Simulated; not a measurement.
# Ir6Mo2Zr2Fe4, a composed functional: a self-consistent calculation at fixed positions

Program: an electronic-structure code (development build), plane waves with its own PAW datasets. The cell is a stack of two films. It was generated, and needn't be a real material.

## Input

Lengths are in Å, energies in eV and positions fractional. Keys for the starting density, mixing and convergence are left out.

```yaml
crystal:
  lattice:
    - [5.306809, 0.004487, 0.000277]
    - [2.65729, 4.592274, -0.002675]
    - [0.000488, -0.005725, 9.349948]
  atoms:
    - { symbol: Ir, position: [0.580812, 0.893425, 0.12904] }
    - { symbol: Ir, position: [0.913364, 0.701957, 0.397331] }
    - { symbol: Ir, position: [0.091509, 0.872268, 0.12197] }
    - { symbol: Ir, position: [0.926309, 0.185088, 0.387004] }
    - { symbol: Ir, position: [0.592283, 0.342414, 0.12186] }
    - { symbol: Ir, position: [0.414664, 0.200076, 0.39535] }
    - { symbol: Mo, position: [0.082452, 0.348649, 0.11545] }
    - { symbol: Mo, position: [0.410878, 0.676987, 0.384531] }
    - { symbol: Zr, position: [0.384914, 0.46785, 0.638211] }
    - { symbol: Zr, position: [0.726395, 0.817243, 0.741521] }
    - { symbol: Fe, position: [0.246179, 0.27741, 0.876784] }
    - { symbol: Fe, position: [0.065874, 0.10583, 0.693388] }
    - { symbol: Fe, position: [0.223746, 0.797022, 0.89624] }
    - { symbol: Fe, position: [0.74314, 0.308991, 0.887954] }
kpoints:
  mp_grid: { grid: [4, 4, 2], shift: [0.5, 0.5, 0.0] }
magnetization:
  spin_polarized: false
scf:
  occupations: { method: gaussian, width: 0.0977 }
  lower_state_search: "off"
hamiltonian:
  pseudopotentials: { kind: paw }
  xc:
    exchange: { pbe: { weight: 1.0, kappa: 0.916, mu: 0.1991 } }
    correlation: { pbe: { weight: 1.0, beta: 0.0616 } }
basis:
  ecutwfc: 420
```

## Result

- Free energy: -107594.2298 eV per cell, -7685.3021 eV per atom (its zero depends on the PAW datasets)
- Energy extrapolated to zero smearing: -107594.1754 eV per cell
- Valence electrons: 218
- k-points at the start of the run: 16
- Spin: not polarised

Electrons near each atom are the smooth valence density's integral over a sphere (radii in Å: Ir 1.40, Mo 1.40, Zr 1.40, Fe 1.40). The spheres may overlap, only waves up to 11 Å⁻¹ are summed, and the values aren't ionic charges.

| Atom | Electrons |
|---|---|
| Ir 1 | 16.16 |
| Ir 2 | 16.07 |
| Ir 3 | 16.35 |
| Ir 4 | 16.09 |
| Ir 5 | 16.33 |
| Ir 6 | 16.21 |
| Mo 7 | 12.88 |
| Mo 8 | 12.88 |
| Zr 9 | 10.18 |
| Zr 10 | 9.85 |
| Fe 11 | 15.94 |
| Fe 12 | 15.66 |
| Fe 13 | 16.03 |
| Fe 14 | 15.95 |

Long-wave Fourier components of the smooth valence density, as its integral over the cell times exp(-iG·r), in electrons:

| h k l | d, Å | Re | Im |
|---|---|---|---|
| 0 0 1 | 9.350 | 18.4 | -17.1 |
| 0 0 2 | 4.675 | -2.13 | 21.2 |
| 1 1 0 | 4.598 | 18.1 | -1.82 |
| 1 0 0 | 4.591 | 7.35 | -14.6 |
| 0 1 0 | 4.590 | 9.54 | -20.2 |
| 1 1 -1 | 4.127 | 0.04 | -12.4 |
| 1 1 1 | 4.125 | 17.8 | 1.39 |
| 0 1 -1 | 4.122 | -6.34 | -4.55 |
| 1 0 1 | 4.122 | 9.01 | 2.68 |
| 1 0 -1 | 4.120 | -13.4 | -12.1 |
| 0 1 1 | 4.118 | 11.0 | -5.31 |
| 1 1 -2 | 3.279 | 3.21 | 5.22 |
| 0 1 -2 | 3.277 | -16.7 | 7.08 |
| 1 1 2 | 3.277 | 5.00 | 8.02 |

This state isn't known to be the ground state.
